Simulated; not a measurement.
# Li6Pr2Bi4, PBE: a self-consistent calculation at fixed positions

Program: an electronic-structure code (development build), plane waves with its own PAW datasets. The cell is strained, with displaced atoms. It was generated, and needn't be a real material.

## Input

Lengths are in Å, energies in eV and positions fractional. Keys for the starting density, mixing and convergence are left out.

```yaml
crystal:
  lattice:
    - [6.743833, 4.040374, -0.233297]
    - [-2.28016, 4.096173, 0.201946]
    - [1.885159, 4.239593, 7.205758]
  atoms:
    - { symbol: Li, position: [0.360164, 0.695668, 0.613825] }
    - { symbol: Li, position: [0.846854, 0.222323, 0.685207] }
    - { symbol: Li, position: [0.132414, 0.8522, 0.378817] }
    - { symbol: Li, position: [0.660417, 0.282321, 0.392611] }
    - { symbol: Li, position: [0.261992, 0.322606, 0.479834] }
    - { symbol: Li, position: [0.755251, 0.764418, 0.497983] }
    - { symbol: Pr, position: [0.968299, 0.983368, 0.031658] }
    - { symbol: Pr, position: [0.503357, 0.621249, 0.001605] }
    - { symbol: Bi, position: [0.03882, 0.392049, 0.224688] }
    - { symbol: Bi, position: [0.517096, 0.919282, 0.208846] }
    - { symbol: Bi, position: [0.47313, 0.241754, 0.75083] }
    - { symbol: Bi, position: [0.940808, 0.655272, 0.7338] }
kpoints:
  mp_grid: { grid: [3, 4, 3], shift: [0.0, 0.5, 0.5] }
magnetization:
  spin_polarized: false
scf:
  occupations: { method: fermi_dirac }
  lower_state_search: "off"
hamiltonian:
  pseudopotentials: { kind: paw }
  xc: pbe
basis:
  ecutwfc: 420
```

## Result

- Free energy: -64687.2558 eV per cell, -5390.6046 eV per atom (its zero depends on the PAW datasets)
- Energy extrapolated to zero smearing: -64686.7450 eV per cell
- Valence electrons: 104
- k-points at the start of the run: 18
- Spin: not polarised

Electrons near each atom are the smooth valence density's integral over a sphere (radii in Å: Li 1.40, Pr 1.40, Bi 1.40). The spheres may overlap, only waves up to 11 Å⁻¹ are summed, and the values aren't ionic charges.

| Atom | Electrons |
|---|---|
| Li 1 | 2.88 |
| Li 2 | 3.01 |
| Li 3 | 2.95 |
| Li 4 | 2.75 |
| Li 5 | 2.55 |
| Li 6 | 2.68 |
| Pr 7 | 10.47 |
| Pr 8 | 10.59 |
| Bi 9 | 13.11 |
| Bi 10 | 13.16 |
| Bi 11 | 13.09 |
| Bi 12 | 13.09 |

Long-wave Fourier components of the smooth valence density, as its integral over the cell times exp(-iG·r), in electrons:

| h k l | d, Å | Re | Im |
|---|---|---|---|
| 0 0 1 | 7.191 | 13.6 | -1.37 |
| 1 0 0 | 7.073 | -1.17 | 3.64 |
| 1 0 1 | 6.717 | -7.23 | -0.78 |
| 0 1 1 | 4.564 | 5.35 | -3.20 |
| 0 1 0 | 4.331 | -2.53 | 3.05 |
| 1 0 -1 | 4.207 | 1.97 | 3.66 |
| 1 1 1 | 4.079 | -13.5 | 0.11 |
| 1 0 2 | 3.983 | -0.79 | -2.12 |
| 1 -1 0 | 3.952 | -2.71 | 0.49 |
| 2 0 1 | 3.923 | 1.14 | -2.02 |
| 1 -1 -1 | 3.630 | -18.8 | -0.85 |
| 1 1 2 | 3.619 | 28.7 | -2.65 |
| 0 0 2 | 3.595 | -19.2 | -11.3 |
| 2 0 0 | 3.537 | 40.2 | 5.94 |

This state isn't known to be the ground state.
